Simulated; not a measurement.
# Sb2O8Ni4N, PBE: a self-consistent calculation at fixed positions

Program: an electronic-structure code (development build), plane waves with its own PAW datasets. The cell is a crystal's, with a point defect. It was generated, and needn't be a real material.

## Input

Lengths are in Å, energies in eV and positions fractional. Keys for the starting density, mixing and convergence are left out.

```yaml
crystal:
  lattice:
    - [0.00446, 4.307763, 4.338606]
    - [4.329267, -0.008193, 4.351259]
    - [4.327222, 4.318371, -0.006148]
  atoms:
    - { symbol: Sb, position: [0.007452, 0.990514, 0.997952], spin: 0.0 }
    - { symbol: Sb, position: [0.24547, 0.246194, 0.244818], spin: 0.0 }
    - { symbol: O, position: [0.372197, 0.378715, 0.366967], spin: 0.0 }
    - { symbol: O, position: [0.38218, 0.876599, 0.8669], spin: 0.0 }
    - { symbol: O, position: [0.399857, 0.349365, 0.879158], spin: 0.0 }
    - { symbol: O, position: [0.866553, 0.38469, 0.875828], spin: 0.0 }
    - { symbol: O, position: [0.883213, 0.377022, 0.364234], spin: 0.0 }
    - { symbol: O, position: [0.860781, 0.875616, 0.883159], spin: 0.0 }
    - { symbol: O, position: [0.364238, 0.875581, 0.376561], spin: 0.0 }
    - { symbol: O, position: [0.876697, 0.865615, 0.384839], spin: 0.0 }
    - { symbol: Ni, position: [0.631416, 0.63027, 0.623639], spin: 2.0 }
    - { symbol: Ni, position: [0.123878, 0.623291, 0.635899], spin: 2.0 }
    - { symbol: Ni, position: [0.628426, 0.618171, 0.132502], spin: 2.0 }
    - { symbol: Ni, position: [0.62743, 0.1117, 0.627661], spin: 2.0 }
    - { symbol: "N", position: [0.200221, 0.636664, 0.936687], spin: 0.0 }
kpoints:
  mp_grid: { grid: [4, 4, 4], shift: [0.0, 0.0, 0.5] }
magnetization:
  spin_polarized: true
scf:
  occupations: { method: gaussian, width: 0.0308 }
hamiltonian:
  pseudopotentials: { kind: paw }
  xc: pbe
total_charge: 2
basis:
  ecutwfc: 420
```

## Result

- Free energy: -41257.6690 eV per cell, -2750.5113 eV per atom (its zero depends on the PAW datasets)
- Energy extrapolated to zero smearing: -41257.6684 eV per cell
- Valence electrons: 153
- k-points at the start of the run: 32
- Spin: collinear
- Total spin moment of the cell: about 7.0 μB

Electrons near each atom are the smooth valence density's integral over a sphere (radii in Å: Sb 1.40, O 0.95, Ni 1.38, N 1.02). The spheres may overlap, only waves up to 11 Å⁻¹ are summed, and the values aren't ionic charges. The spin moments are the program's own, from other spheres that don't overlap.

| Atom | Electrons | Spin moment, μB |
|---|---|---|
| Sb 1 | 13.98 | 0.00 |
| Sb 2 | 14.36 | 0.01 |
| O 3 | 5.67 | 0.15 |
| O 4 | 5.71 | 0.07 |
| O 5 | 5.75 | -0.01 |
| O 6 | 5.65 | 0.15 |
| O 7 | 5.75 | 0.12 |
| O 8 | 5.70 | 0.09 |
| O 9 | 5.71 | 0.14 |
| O 10 | 5.67 | 0.16 |
| Ni 11 | 17.22 | 1.57 |
| Ni 12 | 17.26 | 1.48 |
| Ni 13 | 17.22 | 1.59 |
| Ni 14 | 17.26 | 1.40 |
| N 15 | 4.82 | -0.12 |

Long-wave Fourier components of the smooth valence density, as its integral over the cell times exp(-iG·r), in electrons:

| h k l | d, Å | Re | Im |
|---|---|---|---|
| 0 1 0 | 5.009 | -12.5 | 15.4 |
| 0 0 1 | 5.006 | -5.92 | 12.4 |
| 1 1 1 | 4.996 | -10.8 | -6.99 |
| 1 0 0 | 4.990 | -8.80 | 7.87 |
| 1 1 0 | 4.348 | -1.04 | 3.03 |
| 0 1 1 | 4.326 | -5.99 | 2.19 |
| 1 0 1 | 4.317 | 1.36 | -4.04 |
| 0 1 -1 | 3.070 | 16.7 | -0.55 |
| 1 2 1 | 3.069 | 14.7 | -0.28 |
| 1 0 -1 | 3.064 | 17.5 | -3.47 |
| 2 1 1 | 3.057 | 20.8 | 2.69 |
| 1 1 2 | 3.057 | 16.9 | 6.04 |
| 1 -1 0 | 3.055 | 13.9 | -0.83 |
| 1 2 0 | 2.623 | 21.6 | 26.5 |

This state isn't known to be the ground state.
